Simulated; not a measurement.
# Rb2Ga14, r2SCAN: a self-consistent calculation at fixed positions

Program: an electronic-structure code (development build), plane waves with its own PAW datasets. The cell is a known structure type with other elements put in, at an estimated volume, with no exact symmetry. It was generated, and needn't be a real material.

## Input

Lengths are in Å, energies in eV and positions fractional. Keys for the starting density, mixing and convergence are left out.

```yaml
crystal:
  lattice:
    - [6.55120504, -0.18497771, -0.01567233]
    - [-3.43579733, 5.81051334, -0.0490667]
    - [-3.35160449, 1.90372616, 9.13636893]
  atoms:
    - { symbol: Rb, position: [0.215013, 0.799194, 0.596296] }
    - { symbol: Rb, position: [0.789915, 0.175889, 0.403875] }
    - { symbol: Ga, position: [0.199152, 0.873062, 0.928965] }
    - { symbol: Ga, position: [0.187633, 0.441794, 0.939373] }
    - { symbol: Ga, position: [0.552524, 0.765821, 0.927293] }
    - { symbol: Ga, position: [0.79515, 0.174763, 0.04502] }
    - { symbol: Ga, position: [0.397756, 0.150123, 0.070773] }
    - { symbol: Ga, position: [0.815879, 0.581731, 0.047141] }
    - { symbol: Ga, position: [0.463295, 0.554587, 0.367635] }
    - { symbol: Ga, position: [0.582625, 0.480183, 0.645676] }
    - { symbol: Ga, position: [0.210205, 0.777329, 0.243414] }
    - { symbol: Ga, position: [0.202674, 0.186546, 0.222205] }
    - { symbol: Ga, position: [0.799651, 0.769842, 0.234935] }
    - { symbol: Ga, position: [0.757361, 0.212812, 0.779689] }
    - { symbol: Ga, position: [0.19449, 0.258905, 0.758266] }
    - { symbol: Ga, position: [0.784814, 0.803963, 0.762929] }
kpoints:
  mp_grid: { grid: [4, 3, 2], shift: [0.0, 0.5, 0.5] }
magnetization:
  spin_polarized: false
scf:
  occupations: { method: fermi_dirac }
  lower_state_search: "off"
hamiltonian:
  pseudopotentials: { kind: paw }
  xc: r2scan
basis:
  ecutwfc: 500
```

## Result

- Free energy: -59620.2990 eV per cell, -3726.2687 eV per atom (its zero depends on the PAW datasets)
- Energy extrapolated to zero smearing: -59620.2520 eV per cell
- Valence electrons: 200
- k-points at the start of the run: 12
- Spin: not polarised

Electrons near each atom are the smooth valence density's integral over a sphere (radii in Å: Rb 1.40, Ga 1.40). The spheres may overlap, only waves up to 11 Å⁻¹ are summed, and the values aren't ionic charges.

| Atom | Electrons |
|---|---|
| Rb 1 | 7.49 |
| Rb 2 | 7.50 |
| Ga 3 | 12.27 |
| Ga 4 | 12.34 |
| Ga 5 | 12.36 |
| Ga 6 | 12.18 |
| Ga 7 | 12.39 |
| Ga 8 | 12.20 |
| Ga 9 | 12.07 |
| Ga 10 | 12.20 |
| Ga 11 | 12.15 |
| Ga 12 | 12.14 |
| Ga 13 | 12.11 |
| Ga 14 | 12.16 |
| Ga 15 | 12.07 |
| Ga 16 | 12.23 |

Long-wave Fourier components of the smooth valence density, as the integral over the cell of the density times exp(-iG·r), in electrons:

| h k l | d, Å | Re | Im |
|---|---|---|---|
| 0 0 1 | 9.146 | 47.3 | 3.65 |
| 1 -1 -1 | 5.688 | 2.78 | -2.22 |
| 0 1 0 | 5.614 | -3.07 | 4.83 |
| 1 0 0 | 5.419 | -5.63 | 0.57 |
| 1 -1 0 | 5.369 | 21.0 | -1.09 |
| 0 1 1 | 5.234 | 20.0 | -8.03 |
| 1 0 -1 | 5.167 | 20.7 | -0.05 |
| 0 0 2 | 4.573 | -16.7 | 4.73 |
| 0 1 -1 | 4.434 | 2.88 | 1.85 |
| 1 -1 -2 | 4.426 | 4.79 | 2.52 |
| 1 0 1 | 4.281 | -2.32 | -4.48 |
| 1 -1 1 | 4.004 | -22.8 | -2.85 |
| 1 0 -2 | 3.929 | -18.9 | 1.94 |
| 0 1 2 | 3.917 | -20.9 | -3.58 |

This state isn't known to be the ground state.
